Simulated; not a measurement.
# Cu2O6Ag2, r2SCAN with spin-orbit coupling: a self-consistent calculation at fixed positions

Program: an electronic-structure code (development build), plane waves with its own PAW datasets. The cell is a known structure type with other elements put in, at an estimated volume. It was generated, and needn't be a real material.

## Input

Lengths are in Å, energies in eV and positions fractional. Keys for the starting density, mixing and convergence are left out.

```yaml
crystal:
  lattice:
    - [2.551924, 4.42006, 0.0]
    - [-2.551924, 4.42006, 0.0]
    - [0.0, -2.946706, 4.82515]
  atoms:
    - { symbol: Cu, position: [0.14183, 0.14183, 0.42549] }
    - { symbol: Cu, position: [0.85817, 0.85817, 0.57451] }
    - { symbol: O, position: [0.44695, 0.71405, 0.2295] }
    - { symbol: O, position: [0.0685, 0.44695, 0.2295] }
    - { symbol: O, position: [0.71405, 0.0685, 0.2295] }
    - { symbol: O, position: [0.55305, 0.28595, 0.7705] }
    - { symbol: O, position: [0.9315, 0.55305, 0.7705] }
    - { symbol: O, position: [0.28595, 0.9315, 0.7705] }
    - { symbol: Ag, position: [0.35471, 0.35471, 0.06413] }
    - { symbol: Ag, position: [0.64529, 0.64529, 0.93587] }
kpoints:
  mp_grid: { grid: [4, 4, 4], shift: [0.0, 0.0, 0.5] }
magnetization:
  noncollinear: true
  spin_orbit: true
scf:
  occupations: { method: fermi_dirac }
hamiltonian:
  pseudopotentials: { kind: paw_fr }
  xc: r2scan
total_charge: -2
basis:
  ecutwfc: 500
```

## Result

- Free energy: -31822.4183 eV per cell, -3182.2418 eV per atom (its zero depends on the PAW datasets)
- Energy extrapolated to zero smearing: -31822.3184 eV per cell
- Valence electrons: 114
- k-points at the start of the run: 64 (the crystal's symmetry wasn't imposed)
- Spin: spinor wavefunctions, with every site's spin moment under 0.01 μB

Electrons near each atom are the smooth valence density's integral over a sphere (radii in Å: Cu 1.40, O 0.95, Ag 1.40). The spheres may overlap, only waves up to 11 Å⁻¹ are summed, and the values aren't ionic charges.

| Atom | Electrons |
|---|---|
| Cu 1 | 18.57 |
| Cu 2 | 18.57 |
| O 3 | 5.79 |
| O 4 | 5.79 |
| O 5 | 5.79 |
| O 6 | 5.79 |
| O 7 | 5.79 |
| O 8 | 5.79 |
| Ag 9 | 19.52 |
| Ag 10 | 19.52 |

Long-wave Fourier components of the smooth valence density, as its integral over the cell times exp(-iG·r), in electrons:

| h k l | d, Å | Re | Im |
|---|---|---|---|
| 0 0 1 | 4.825 | 3.12 | 0.00 |
| 0 1 0 | 4.227 | -0.54 | 0.00 |
| 1 0 0 | 4.227 | -0.54 | 0.00 |
| 1 1 -1 | 4.227 | -0.54 | 0.00 |
| 0 1 -1 | 3.772 | -16.5 | 0.00 |
| 1 0 -1 | 3.772 | -16.5 | 0.00 |
| 1 1 0 | 3.772 | -16.5 | 0.00 |
| 0 1 1 | 2.800 | -44.7 | 0.00 |
| 1 0 1 | 2.800 | -44.7 | 0.00 |
| 1 1 -2 | 2.800 | -44.7 | 0.00 |
| 1 -1 0 | 2.552 | 37.4 | 0.00 |
| 1 2 -1 | 2.552 | 37.4 | 0.00 |
| 2 1 -1 | 2.552 | 37.4 | 0.00 |
| 0 1 -2 | 2.422 | -2.10 | 0.00 |

This state isn't known to be the ground state.
